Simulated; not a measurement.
# F2, PBE: a self-consistent calculation at fixed positions

Program: an electronic-structure code (development build), plane waves with its own PAW datasets. The system is an isolated atom, molecule or cluster in a periodic box.

## Input

Lengths are in Å, energies in eV and positions fractional. Keys for the starting density, mixing and convergence are left out.

```yaml
crystal:
  lattice:
    - [10.561015, 0.0, 0.0]
    - [0.0, 10.561015, 0.0]
    - [0.0, 0.0, 10.561015]
  atoms:
    - { symbol: F, position: [0.5, 0.5, 0.44787711], spin: 2.0 }
    - { symbol: F, position: [0.5, 0.5, 0.55212289] }
kpoints:
  mp_grid: { grid: [1, 1, 1], shift: [0.0, 0.0, 0.0] }
magnetization:
  spin_polarized: true
scf:
  occupations: { method: methfessel_paxton, width: 0.1892 }
hamiltonian:
  pseudopotentials: { kind: paw }
  xc: pbe
basis:
  ecutwfc: 420
```

## Result

- Free energy: -1607.7832 eV per cell, -803.8916 eV per atom (its zero depends on the PAW datasets)
- Energy extrapolated to zero smearing: -1607.7832 eV per cell
- Valence electrons: 14
- k-points at the start of the run: 1
- Spin: collinear, with every site's spin moment under 0.01 μB

Electrons near each atom are the smooth valence density's integral over a sphere (radii in Å: F 0.96). The spheres may overlap, only waves up to 11 Å⁻¹ are summed, and the values aren't ionic charges.

| Atom | Electrons |
|---|---|
| F 1 | 7.65 |
| F 2 | 7.65 |

Long-wave Fourier components of the smooth valence density, as its integral over the cell times exp(-iG·r), in electrons:

| h k l | d, Å | Re | Im |
|---|---|---|---|
| 0 0 1 | 10.561 | -12.9 | 0.00 |
| 0 1 0 | 10.561 | -13.7 | 0.00 |
| 1 0 0 | 10.561 | -13.7 | 0.00 |
| 0 1 1 | 7.468 | 12.6 | 0.00 |
| 0 1 -1 | 7.468 | 12.6 | 0.00 |
| 1 0 1 | 7.468 | 12.6 | 0.00 |
| 1 0 -1 | 7.468 | 12.6 | 0.00 |
| 1 1 0 | 7.468 | 13.3 | 0.00 |
| 1 -1 0 | 7.468 | 13.3 | 0.00 |
| 1 1 1 | 6.097 | -12.3 | 0.00 |
| 1 1 -1 | 6.097 | -12.3 | 0.00 |
| 1 -1 1 | 6.097 | -12.3 | 0.00 |
| 1 -1 -1 | 6.097 | -12.3 | 0.00 |
| 0 0 2 | 5.280 | 10.0 | 0.00 |

This state isn't known to be the ground state.
